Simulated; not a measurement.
# PbNbBr3, a composed functional: a self-consistent calculation at fixed positions

Program: an electronic-structure code (development build), plane waves with its own PAW datasets. The cell is a known structure type with other elements put in, at an estimated volume. It was generated, and needn't be a real material.

## Input

Lengths are in Å, energies in eV and positions fractional. Keys for the starting density, mixing and convergence are left out.

```yaml
crystal:
  lattice:
    - [5.28459441, 0.0, 0.0]
    - [0.0, 5.28459441, 0.0]
    - [0.0, 0.0, 5.28459441]
  atoms:
    - { symbol: Pb, position: [0.5, 0.5, 0.5] }
    - { symbol: Nb, position: [0.0, 0.0, 0.0] }
    - { symbol: Br, position: [0.0, 0.5, 0.5] }
    - { symbol: Br, position: [0.5, 0.0, 0.5] }
    - { symbol: Br, position: [0.5, 0.5, 0.0] }
kpoints:
  mp_grid: { grid: [4, 4, 4], shift: [0.5, 0.5, 0.5] }
magnetization:
  spin_polarized: false
scf:
  occupations: { method: fermi_dirac, width: 0.0578 }
  lower_state_search: "off"
hamiltonian:
  pseudopotentials: { kind: paw }
  xc: { exchange: slater, correlation: pbe }
basis:
  ecutwfc: 420
```

## Result

- Free energy: -23859.3723 eV per cell, -4771.8745 eV per atom (its zero depends on the PAW datasets)
- Energy extrapolated to zero smearing: -23859.2721 eV per cell
- Valence electrons: 48
- k-points at the start of the run: 4
- Spin: not polarised

Electrons near each atom are the smooth valence density's integral over a sphere (radii in Å: Pb 1.40, Nb 1.40, Br 1.40). The spheres may overlap, only waves up to 11 Å⁻¹ are summed, and the values aren't ionic charges.

| Atom | Electrons |
|---|---|
| Pb 1 | 12.28 |
| Nb 2 | 10.77 |
| Br 3 | 6.08 |
| Br 4 | 6.08 |
| Br 5 | 6.08 |

Long-wave Fourier components of the smooth valence density, as its integral over the cell times exp(-iG·r), in electrons:

| h k l | d, Å | Re | Im |
|---|---|---|---|
| 0 0 1 | 5.285 | -6.20 | 0.00 |
| 0 1 0 | 5.285 | -6.20 | 0.00 |
| 1 0 0 | 5.285 | -6.20 | 0.00 |
| 0 1 1 | 3.737 | 13.2 | 0.00 |
| 0 1 -1 | 3.737 | 13.2 | 0.00 |
| 1 0 1 | 3.737 | 13.2 | 0.00 |
| 1 0 -1 | 3.737 | 13.2 | 0.00 |
| 1 1 0 | 3.737 | 13.2 | 0.00 |
| 1 -1 0 | 3.737 | 13.2 | 0.00 |
| 1 1 1 | 3.051 | 7.87 | 0.00 |
| 1 1 -1 | 3.051 | 7.87 | 0.00 |
| 1 -1 1 | 3.051 | 7.87 | 0.00 |
| 1 -1 -1 | 3.051 | 7.87 | 0.00 |
| 0 0 2 | 2.642 | 18.7 | 0.00 |

This state isn't known to be the ground state.
